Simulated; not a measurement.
# V8Sc4, PBE: a self-consistent calculation at fixed positions

Program: an electronic-structure code (development build), plane waves with its own PAW datasets. The cell is a known structure type with other elements put in, at an estimated volume. It was generated, and needn't be a real material.

## Input

Lengths are in Å, energies in eV and positions fractional. Keys for the starting density, mixing and convergence are left out.

```yaml
crystal:
  lattice:
    - [5.204268, 0.0, 0.0]
    - [-2.602134, 4.507028, 0.0]
    - [0.0, 0.0, 8.483223]
  atoms:
    - { symbol: V, position: [0.0, 0.0, 0.0] }
    - { symbol: V, position: [0.0, 0.0, 0.5] }
    - { symbol: Sc, position: [0.3333, 0.6667, 0.063] }
    - { symbol: Sc, position: [0.6666, 0.3333, 0.563] }
    - { symbol: Sc, position: [0.3333, 0.6667, 0.437] }
    - { symbol: Sc, position: [0.6667, 0.3334, 0.937] }
    - { symbol: V, position: [0.833, 0.666, 0.25] }
    - { symbol: V, position: [0.167, 0.833, 0.75] }
    - { symbol: V, position: [0.334, 0.167, 0.25] }
    - { symbol: V, position: [0.167, 0.334, 0.75] }
    - { symbol: V, position: [0.833, 0.167, 0.25] }
    - { symbol: V, position: [0.666, 0.833, 0.75] }
kpoints:
  mp_grid: { grid: [4, 4, 2], shift: [0.0, 0.0, 0.5] }
magnetization:
  spin_polarized: false
scf:
  occupations: { method: fermi_dirac, width: 0.0565 }
  lower_state_search: "off"
hamiltonian:
  pseudopotentials: { kind: paw }
  xc: pbe
basis:
  ecutwfc: 420
```

## Result

- Free energy: -31839.9555 eV per cell, -2653.3296 eV per atom (its zero depends on the PAW datasets)
- Energy extrapolated to zero smearing: -31839.7642 eV per cell
- Valence electrons: 148
- k-points at the start of the run: 10
- Spin: not polarised

Electrons near each atom are the smooth valence density's integral over a sphere (radii in Å: V 1.40, Sc 1.40). The spheres may overlap, only waves up to 11 Å⁻¹ are summed, and the values aren't ionic charges.

| Atom | Electrons |
|---|---|
| V 1 | 12.38 |
| V 2 | 12.38 |
| Sc 3 | 9.63 |
| Sc 4 | 9.63 |
| Sc 5 | 9.63 |
| Sc 6 | 9.63 |
| V 7 | 12.38 |
| V 8 | 12.38 |
| V 9 | 12.38 |
| V 10 | 12.38 |
| V 11 | 12.38 |
| V 12 | 12.38 |

Long-wave Fourier components of the smooth valence density, as its integral over the cell times exp(-iG·r), in electrons:

| h k l | d, Å | Re | Im |
|---|---|---|---|
| 1 -1 0 | 4.507 | 14.7 | -0.01 |
| 0 1 0 | 4.507 | 14.7 | 0.00 |
| 1 0 0 | 4.507 | 14.7 | 0.00 |
| 0 0 2 | 4.242 | -18.3 | 0.00 |
| 1 -1 1 | 3.980 | -6.91 | 0.00 |
| 1 -1 -1 | 3.980 | 6.91 | 0.00 |
| 0 1 1 | 3.980 | -6.91 | 0.00 |
| 0 1 -1 | 3.980 | 6.91 | 0.00 |
| 1 0 1 | 3.980 | 6.91 | 0.00 |
| 1 0 -1 | 3.980 | -6.91 | 0.00 |
| 1 -1 2 | 3.089 | -0.52 | 0.00 |
| 1 -1 -2 | 3.089 | -0.52 | 0.00 |
| 0 1 2 | 3.089 | -0.52 | 0.00 |
| 0 1 -2 | 3.089 | -0.52 | 0.00 |

This state isn't known to be the ground state.
